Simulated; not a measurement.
# Ga2Ca2N2I, r2SCAN: a self-consistent calculation at fixed positions

Program: an electronic-structure code (development build), plane waves with its own PAW datasets. The cell is a crystal's, with a point defect. It was generated, and needn't be a real material.

## Input

Lengths are in Å, energies in eV and positions fractional. Keys for the starting density, mixing and convergence are left out.

```yaml
crystal:
  lattice:
    - [4.108575, -0.0568, 0.041649]
    - [-0.0568, 4.152364, 0.015718]
    - [0.088174, 0.033276, 8.620402]
  atoms:
    - { symbol: Ga, position: [0.992611, 0.487663, 0.081843] }
    - { symbol: Ga, position: [0.515932, 0.98293, 0.92706] }
    - { symbol: Ca, position: [0.0186, 0.514122, 0.649409] }
    - { symbol: Ca, position: [0.490897, 0.99531, 0.339175] }
    - { symbol: "N", position: [0.003687, 0.509101, 0.33389] }
    - { symbol: "N", position: [0.515225, 0.000384, 0.666369] }
    - { symbol: I, position: [0.940931, 0.949296, 0.033587] }
kpoints:
  mp_grid: { grid: [5, 4, 2], shift: [0.5, 0.5, 0.5] }
magnetization:
  spin_polarized: false
scf:
  occupations: { method: fermi_dirac }
  lower_state_search: "off"
hamiltonian:
  pseudopotentials: { kind: paw }
  xc: r2scan
total_charge: 1
basis:
  ecutwfc: 500
```

## Result

- Free energy: -19519.2760 eV per cell, -2788.4680 eV per atom (its zero depends on the PAW datasets)
- Energy extrapolated to zero smearing: -19519.2207 eV per cell
- Valence electrons: 72
- k-points at the start of the run: 20
- Spin: not polarised

Electrons near each atom are the smooth valence density's integral over a sphere (radii in Å: Ga 1.40, Ca 1.40, N 1.02, I 1.40). The spheres may overlap, only waves up to 11 Å⁻¹ are summed, and the values aren't ionic charges.

| Atom | Electrons |
|---|---|
| Ga 1 | 13.14 |
| Ga 2 | 12.78 |
| Ca 3 | 8.20 |
| Ca 4 | 8.23 |
| N 5 | 4.49 |
| N 6 | 4.43 |
| I 7 | 16.20 |

Long-wave Fourier components of the smooth valence density, as its integral over the cell times exp(-iG·r), in electrons:

| h k l | d, Å | Re | Im |
|---|---|---|---|
| 0 0 1 | 8.619 | 21.9 | -4.25 |
| 0 0 2 | 4.309 | 14.1 | -6.27 |
| 0 1 0 | 4.151 | 11.8 | 5.26 |
| 1 0 0 | 4.107 | 11.6 | 5.15 |
| 0 1 1 | 3.752 | 11.4 | 6.62 |
| 1 0 1 | 3.737 | 10.6 | -1.92 |
| 0 1 -1 | 3.728 | 11.7 | 0.07 |
| 1 0 -1 | 3.678 | 9.41 | 13.8 |
| 1 0 2 | 3.004 | 9.72 | -18.7 |
| 0 1 2 | 3.002 | 8.87 | 18.1 |
| 0 1 -2 | 2.978 | 8.63 | -12.5 |
| 1 -1 0 | 2.961 | -25.6 | 2.88 |
| 1 0 -2 | 2.943 | 7.26 | 27.0 |
| 1 1 0 | 2.880 | -27.3 | 6.27 |

This state isn't known to be the ground state.
